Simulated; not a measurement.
# LaO3Mn, PBE0: a self-consistent calculation at fixed positions

Program: an electronic-structure code (development build), plane waves with its own PAW datasets. The cell is strained, with displaced atoms. It was generated, and needn't be a real material.

## Input

Lengths are in Å, energies in eV and positions fractional. Keys for the starting density, mixing and convergence are left out.

```yaml
crystal:
  lattice:
    - [3.773679, 0.044466, 0.015996]
    - [0.044466, 3.810326, -0.028518]
    - [0.015996, -0.028518, 3.766306]
  atoms:
    - { symbol: La, position: [0.002568, 0.02246, 0.969977] }
    - { symbol: O, position: [0.498378, 0.522397, 0.980277] }
    - { symbol: O, position: [0.047717, 0.531339, 0.523874] }
    - { symbol: O, position: [0.473719, 0.994268, 0.445785] }
    - { symbol: Mn, position: [0.548241, 0.437489, 0.553234], spin: 4.5 }
kpoints:
  mp_grid: { grid: [5, 5, 5], shift: [0, 0, 0] }
magnetization:
  spin_polarized: true
scf:
  occupations: { method: fermi_dirac }
hamiltonian:
  pseudopotentials: { kind: paw }
  xc: pbe0
basis:
  ecutwfc: 420
```

## Result

- Free energy: -11857.0408 eV per cell, -2371.4082 eV per atom (its zero depends on the PAW datasets)
- Energy extrapolated to zero smearing: -11857.0406 eV per cell
- Valence electrons: 44
- k-points at the start of the run: 63
- Spin: collinear
- Total spin moment of the cell: about 4.0 μB

Electrons near each atom are the smooth valence density's integral over a sphere (radii in Å: La 1.40, O 0.95, Mn 1.40). The spheres may overlap, only waves up to 11 Å⁻¹ are summed, and the values aren't ionic charges. The spin moments are the program's own, from other spheres that don't overlap.

| Atom | Electrons | Spin moment, μB |
|---|---|---|
| La 1 | 8.16 | 0.02 |
| O 2 | 5.91 | 0.06 |
| O 3 | 5.82 | 0.06 |
| O 4 | 5.85 | 0.16 |
| Mn 5 | 16.50 | 2.83 |

Long-wave Fourier components of the smooth valence density, as its integral over the cell times exp(-iG·r), in electrons:

| h k l | d, Å | Re | Im |
|---|---|---|---|
| 0 1 0 | 3.809 | -10.1 | -3.32 |
| 1 0 0 | 3.773 | -10.7 | 0.96 |
| 0 0 1 | 3.766 | -10.3 | 4.53 |
| 1 1 0 | 2.713 | 9.14 | 0.96 |
| 0 1 -1 | 2.699 | 6.35 | 7.55 |
| 1 0 1 | 2.677 | 6.60 | -1.86 |
| 0 1 1 | 2.658 | 8.53 | -2.22 |
| 1 0 -1 | 2.654 | 8.49 | 0.02 |
| 1 -1 0 | 2.650 | 6.21 | -5.19 |
| 1 1 -1 | 2.206 | 4.48 | -6.65 |
| 1 1 1 | 2.196 | 3.23 | 1.77 |
| 1 -1 1 | 2.184 | 7.38 | 9.27 |
| 1 -1 -1 | 2.150 | 4.35 | 2.28 |
| 0 2 0 | 1.905 | 14.2 | 3.01 |

This state isn't known to be the ground state.
